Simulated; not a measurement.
# Am2Br2O2, a composed functional: a self-consistent calculation at fixed positions

Program: an electronic-structure code (development build), plane waves with its own PAW datasets. The cell matches entry 1530991 of the Crystallography Open Database, at 1.007 times its volume per atom.

## Input

Lengths are in Å, energies in eV and positions fractional. Keys for the starting density, mixing and convergence are left out.

```yaml
crystal:
  lattice:
    - [3.991753, 0.0, 0.0]
    - [0.0, 3.991753, 0.0]
    - [0.0, 0.0, 7.662723]
  atoms:
    - { symbol: Am, position: [0.0, 0.5, 0.1789], spin: 6.0 }
    - { symbol: Am, position: [0.5, 0.0, 0.8211], spin: -6.0 }
    - { symbol: Br, position: [0.0, 0.5, 0.6183] }
    - { symbol: Br, position: [0.5, 0.0, 0.3817] }
    - { symbol: O, position: [0.0, 0.0, 0.0] }
    - { symbol: O, position: [0.5, 0.5, 0.0] }
kpoints:
  mp_grid: { grid: [3, 3, 1], shift: [0, 0, 0] }
magnetization:
  spin_polarized: true
scf:
  occupations: { method: methfessel_paxton, width: 0.0219 }
hamiltonian:
  pseudopotentials: { kind: paw }
  xc: { preset: r2scan0, exx: 0.306 }
basis:
  ecutwfc: 500
```

## Result

The hybrid ran on the mesh above. Its free energy and density were then corrected to a 5×5×3 mesh, by adding the change that an r2SCAN run showed between the two meshes.

- Free energy: -37958.5718 eV per cell, -6326.4286 eV per atom (its zero depends on the PAW datasets)
- Valence electrons: 60
- k-points at the start of the run: 3
- Spin: collinear
- Total spin moment of the cell: about 0.0 μB

Electrons near each atom are the smooth valence density's integral over a sphere (radii in Å: Am 1.40, Br 1.40, O 0.95). The spheres may overlap, only waves up to 11 Å⁻¹ are summed, and the values aren't ionic charges. The spin moments are the program's own, from other spheres that don't overlap.

| Atom | Electrons | Spin moment, μB |
|---|---|---|
| Am 1 | 14.16 | 5.56 |
| Am 2 | 14.16 | -5.56 |
| Br 3 | 6.19 | 0.01 |
| Br 4 | 6.19 | -0.01 |
| O 5 | 5.73 | 0.00 |
| O 6 | 5.73 | 0.00 |

Long-wave Fourier components of the smooth valence density, as the integral over the cell of the density times exp(-iG·r), in electrons:

| h k l | d, Å | Re | Im |
|---|---|---|---|
| 0 0 1 | 7.663 | 15.5 | 0.00 |
| 0 0 2 | 3.831 | -2.29 | 0.00 |
| 0 1 1 | 3.540 | 0.00 | 13.1 |
| 0 1 -1 | 3.540 | 0.00 | -13.1 |
| 1 0 1 | 3.540 | 0.00 | -13.1 |
| 1 0 -1 | 3.540 | 0.00 | 13.1 |
| 1 1 0 | 2.823 | -12.4 | 0.00 |
| 1 -1 0 | 2.823 | -12.4 | 0.00 |
| 0 1 2 | 2.764 | 0.00 | 17.1 |
| 0 1 -2 | 2.764 | 0.00 | -17.1 |
| 1 0 2 | 2.764 | 0.00 | -17.1 |
| 1 0 -2 | 2.764 | 0.00 | 17.1 |
| 1 1 1 | 2.649 | 5.26 | 0.00 |
| 1 1 -1 | 2.649 | 5.26 | 0.00 |

This state isn't known to be the ground state. The atoms' spin moments are those before the correction to the finer mesh. An open f shell has many self-consistent states, and a run often ends in a higher one.
